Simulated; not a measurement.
# Al4Ti2, PBE: a self-consistent calculation at fixed positions

Program: an electronic-structure code (development build), plane waves with its own PAW datasets. The cell matches entry 1528043 of the Crystallography Open Database, at 1.047 times its volume per atom.

## Input

Lengths are in Å, energies in eV and positions fractional. Keys for the starting density, mixing and convergence are left out.

```yaml
crystal:
  lattice:
    - [0.0, 4.019694, 0.0]
    - [6.139752, -2.009847, 0.0]
    - [0.0, 0.0, -4.093202]
  atoms:
    - { symbol: Al, position: [0.0, 0.0, 0.0] }
    - { symbol: Al, position: [0.176, 0.352, 0.5] }
    - { symbol: Al, position: [0.824, 0.648, 0.5] }
    - { symbol: Ti, position: [0.351, 0.702, 0.0] }
    - { symbol: Ti, position: [0.649, 0.298, 0.0] }
    - { symbol: Al, position: [0.5, 0.0, 0.5] }
kpoints:
  mp_grid: { grid: [5, 3, 5], shift: [0.0, 0.0, 0.5] }
magnetization:
  spin_polarized: false
scf:
  occupations: { method: fermi_dirac }
  lower_state_search: "off"
hamiltonian:
  pseudopotentials: { kind: paw }
  xc: pbe
basis:
  ecutwfc: 420
```

## Result

- Free energy: -7151.7987 eV per cell, -1191.9664 eV per atom (its zero depends on the PAW datasets)
- Energy extrapolated to zero smearing: -7151.7506 eV per cell
- Valence electrons: 36
- k-points at the start of the run: 24
- Spin: not polarised

Electrons near each atom are the smooth valence density's integral over a sphere (radii in Å: Al 1.40, Ti 1.40). The spheres may overlap, only waves up to 11 Å⁻¹ are summed, and the values aren't ionic charges.

| Atom | Electrons |
|---|---|
| Al 1 | 2.25 |
| Al 2 | 2.17 |
| Al 3 | 2.17 |
| Ti 4 | 10.87 |
| Ti 5 | 10.87 |
| Al 6 | 2.24 |

Long-wave Fourier components of the smooth valence density, as its integral over the cell times exp(-iG·r), in electrons:

| h k l | d, Å | Re | Im |
|---|---|---|---|
| 0 1 0 | 6.140 | -4.57 | 0.00 |
| 0 0 1 | 4.093 | 15.5 | 0.00 |
| 1 0 0 | 3.820 | -9.28 | 0.00 |
| 1 -1 0 | 3.820 | -9.29 | 0.00 |
| 0 1 1 | 3.406 | -3.73 | 0.00 |
| 0 1 -1 | 3.406 | -3.73 | 0.00 |
| 0 2 0 | 3.070 | -11.3 | 0.00 |
| 1 1 0 | 2.868 | 12.3 | 0.00 |
| 1 -2 0 | 2.868 | 12.4 | 0.00 |
| 1 0 1 | 2.793 | -7.70 | 0.00 |
| 1 0 -1 | 2.793 | -7.70 | 0.00 |
| 1 -1 1 | 2.793 | -7.69 | 0.00 |
| 1 -1 -1 | 2.793 | -7.69 | 0.00 |
| 0 2 1 | 2.456 | -9.84 | 0.00 |

This state isn't known to be the ground state.
